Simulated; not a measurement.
# SrCd2Ge2, PBE: a self-consistent calculation at fixed positions

Program: an electronic-structure code (development build), plane waves with its own PAW datasets. The cell is a known structure type with other elements put in, at an estimated volume. It was generated, and needn't be a real material.

## Input

Lengths are in Å, energies in eV and positions fractional. Keys for the starting density, mixing and convergence are left out.

```yaml
crystal:
  lattice:
    - [2.208315, 3.82491, 0.0]
    - [-2.208315, 3.82491, 0.0]
    - [0.0, 0.0, 7.336351]
  atoms:
    - { symbol: Sr, position: [0.0, 0.0, 0.0] }
    - { symbol: Cd, position: [0.3333, 0.3334, 0.6308] }
    - { symbol: Cd, position: [0.6667, 0.6666, 0.3692] }
    - { symbol: Ge, position: [0.3333, 0.3334, 0.2508] }
    - { symbol: Ge, position: [0.6667, 0.6666, 0.7492] }
kpoints:
  mp_grid: { grid: [5, 5, 3], shift: [0.0, 0.0, 0.5] }
magnetization:
  spin_polarized: false
scf:
  occupations: { method: cold, width: 0.1487 }
  lower_state_search: "off"
hamiltonian:
  pseudopotentials: { kind: paw }
  xc: pbe
basis:
  ecutwfc: 420
```

## Result

- Free energy: -28643.9180 eV per cell, -5728.7836 eV per atom (its zero depends on the PAW datasets)
- Energy extrapolated to zero smearing: -28643.9184 eV per cell
- Valence electrons: 78
- k-points at the start of the run: 24
- Spin: not polarised

Electrons near each atom are the smooth valence density's integral over a sphere (radii in Å: Sr 1.40, Cd 1.40, Ge 1.40). The spheres may overlap, only waves up to 11 Å⁻¹ are summed, and the values aren't ionic charges.

| Atom | Electrons |
|---|---|
| Sr 1 | 8.15 |
| Cd 2 | 18.80 |
| Cd 3 | 18.80 |
| Ge 4 | 12.94 |
| Ge 5 | 12.94 |

Long-wave Fourier components of the smooth valence density, as its integral over the cell times exp(-iG·r), in electrons:

| h k l | d, Å | Re | Im |
|---|---|---|---|
| 0 0 1 | 7.336 | -16.9 | 0.00 |
| 0 1 0 | 3.825 | -20.5 | 0.00 |
| 1 0 0 | 3.825 | -20.4 | 0.00 |
| 1 1 0 | 3.825 | -20.4 | 0.00 |
| 0 0 2 | 3.668 | -18.0 | 0.00 |
| 0 1 1 | 3.392 | 15.6 | 0.00 |
| 0 1 -1 | 3.392 | 14.7 | 0.00 |
| 1 0 1 | 3.392 | 15.6 | 0.00 |
| 1 0 -1 | 3.392 | 14.6 | 0.00 |
| 1 1 1 | 3.392 | 14.6 | 0.00 |
| 1 1 -1 | 3.392 | 15.6 | 0.00 |
| 0 1 2 | 2.647 | -7.23 | 0.00 |
| 0 1 -2 | 2.647 | 34.8 | 0.00 |
| 1 1 2 | 2.647 | 34.8 | 0.00 |

This state isn't known to be the ground state.
